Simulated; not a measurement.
# PdPt7Eu4, a composed functional: a self-consistent calculation at fixed positions

Program: an electronic-structure code (development build), plane waves with its own PAW datasets. The cell is a crystal's, with a point defect. It was generated, and needn't be a real material.

## Input

Lengths are in Å, energies in eV and positions fractional. Keys for the starting density, mixing and convergence are left out.

```yaml
crystal:
  lattice:
    - [-3.939228, 7.88907, 3.993718]
    - [3.906877, 0.011813, 3.937741]
    - [3.915972, 3.931547, 0.002719]
  atoms:
    - { symbol: Pd, position: [0.297214, 0.934026, 0.64453] }
    - { symbol: Pt, position: [0.814131, 0.464972, 0.616817] }
    - { symbol: Pt, position: [0.036019, 0.679066, 0.634002] }
    - { symbol: Pt, position: [0.569291, 0.238416, 0.584088] }
    - { symbol: Pt, position: [0.323983, 0.953428, 0.142224] }
    - { symbol: Pt, position: [0.815047, 0.436688, 0.140324] }
    - { symbol: Pt, position: [0.324321, 0.435545, 0.633165] }
    - { symbol: Pt, position: [0.812806, 0.962927, 0.634055] }
    - { symbol: Eu, position: [0.986477, 0.970875, 0.036093] }
    - { symbol: Eu, position: [0.503278, 0.522755, 0.979009] }
    - { symbol: Eu, position: [0.148789, 0.389558, 0.244324] }
    - { symbol: Eu, position: [0.598019, 0.871382, 0.277713] }
kpoints:
  mp_grid: { grid: [2, 4, 4], shift: [0.5, 0.5, 0.0] }
magnetization:
  spin_polarized: false
scf:
  occupations: { method: fermi_dirac }
  lower_state_search: standard
hamiltonian:
  pseudopotentials: { kind: paw }
  xc: { exchange: r2scan, correlation: pbe }
basis:
  ecutwfc: 500
```

## Result

- Free energy: -129827.5761 eV per cell, -10818.9647 eV per atom (its zero depends on the PAW datasets)
- Energy extrapolated to zero smearing: -129827.3124 eV per cell
- Valence electrons: 212
- k-points at the start of the run: 16
- Spin: not polarised

Electrons near each atom are the smooth valence density's integral over a sphere (radii in Å: Pd 1.40, Pt 1.40, Eu 1.40). The spheres may overlap, only waves up to 11 Å⁻¹ are summed, and the values aren't ionic charges.

| Atom | Electrons |
|---|---|
| Pd 1 | 17.35 |
| Pt 2 | 17.11 |
| Pt 3 | 17.07 |
| Pt 4 | 17.09 |
| Pt 5 | 17.01 |
| Pt 6 | 17.08 |
| Pt 7 | 17.05 |
| Pt 8 | 17.04 |
| Eu 9 | 14.69 |
| Eu 10 | 14.73 |
| Eu 11 | 14.69 |
| Eu 12 | 14.74 |

Long-wave Fourier components of the smooth valence density, as its integral over the cell times exp(-iG·r), in electrons:

| h k l | d, Å | Re | Im |
|---|---|---|---|
| 1 0 0 | 9.136 | -2.73 | 1.60 |
| 0 1 0 | 4.741 | -5.56 | 3.02 |
| 1 0 1 | 4.736 | 1.13 | -2.12 |
| 0 1 1 | 4.725 | -0.27 | -0.89 |
| 2 0 0 | 4.568 | -11.4 | 22.6 |
| 1 1 1 | 4.543 | -17.0 | -8.82 |
| 0 0 1 | 4.539 | -19.5 | 11.9 |
| 1 -1 0 | 4.525 | -10.6 | -20.5 |
| 1 1 0 | 3.950 | 1.58 | 0.37 |
| 2 0 1 | 3.935 | -2.45 | 0.06 |
| 1 -1 -1 | 3.919 | -0.96 | -0.73 |
| 2 1 1 | 3.626 | 12.1 | -6.97 |
| 1 0 -1 | 3.616 | 3.16 | -5.76 |
| 2 -1 0 | 3.600 | 0.52 | -6.55 |

This state isn't known to be the ground state.
